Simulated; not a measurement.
# In2N2Te2, Hartree-Fock: a self-consistent calculation at fixed positions

Program: an electronic-structure code (development build), plane waves with its own PAW datasets. The cell is a known structure type with other elements put in, at an estimated volume. It was generated, and needn't be a real material.

## Input

Lengths are in Å, energies in eV and positions fractional. Keys for the starting density, mixing and convergence are left out.

```yaml
crystal:
  lattice:
    - [3.924346, 0.0, 0.0]
    - [0.0, 3.924346, 0.0]
    - [0.0, 0.0, 7.509439]
  atoms:
    - { symbol: In, position: [0.5, 0.0, 0.155] }
    - { symbol: In, position: [0.0, 0.5, 0.845] }
    - { symbol: "N", position: [0.0, 0.0, 0.0] }
    - { symbol: "N", position: [0.5, 0.5, 0.0] }
    - { symbol: Te, position: [0.5, 0.0, 0.631] }
    - { symbol: Te, position: [0.0, 0.5, 0.369] }
kpoints:
  mp_grid: { grid: [3, 3, 2], shift: [0, 0, 0] }
magnetization:
  spin_polarized: false
scf:
  occupations: { method: fermi_dirac }
hamiltonian:
  pseudopotentials: { kind: paw }
  xc: hf
basis:
  ecutwfc: 420
```

## Result

The hybrid ran on the mesh above. Its free energy and density were then corrected to a 5×5×3 mesh, by adding the change that a PBE run showed between the two meshes.

- Free energy: -25657.3384 eV per cell, -4276.2231 eV per atom (its zero depends on the PAW datasets)
- Valence electrons: 68
- k-points at the start of the run: 6
- Spin: not polarised

Electrons near each atom are the smooth valence density's integral over a sphere (radii in Å: In 1.40, N 1.02, Te 1.40). The spheres may overlap, only waves up to 11 Å⁻¹ are summed, and the values aren't ionic charges.

| Atom | Electrons |
|---|---|
| In 1 | 11.35 |
| In 2 | 11.35 |
| N 3 | 4.74 |
| N 4 | 4.74 |
| Te 5 | 13.90 |
| Te 6 | 13.90 |

Long-wave Fourier components of the smooth valence density, as its integral over the cell times exp(-iG·r), in electrons:

| h k l | d, Å | Re | Im |
|---|---|---|---|
| 0 0 1 | 7.509 | 3.16 | 0.00 |
| 0 0 2 | 3.755 | 0.16 | 0.00 |
| 0 1 1 | 3.478 | 0.00 | 1.45 |
| 0 1 -1 | 3.478 | 0.00 | -1.45 |
| 1 0 1 | 3.478 | 0.00 | -1.45 |
| 1 0 -1 | 3.478 | 0.00 | 1.45 |
| 1 1 0 | 2.775 | -24.6 | 0.00 |
| 1 -1 0 | 2.775 | -24.6 | 0.00 |
| 0 1 2 | 2.713 | 0.00 | -29.7 |
| 0 1 -2 | 2.713 | 0.00 | 29.7 |
| 1 0 2 | 2.713 | 0.00 | 29.7 |
| 1 0 -2 | 2.713 | 0.00 | -29.7 |
| 1 1 1 | 2.603 | 9.69 | 0.00 |
| 1 1 -1 | 2.603 | 9.69 | 0.00 |

This state isn't known to be the ground state.
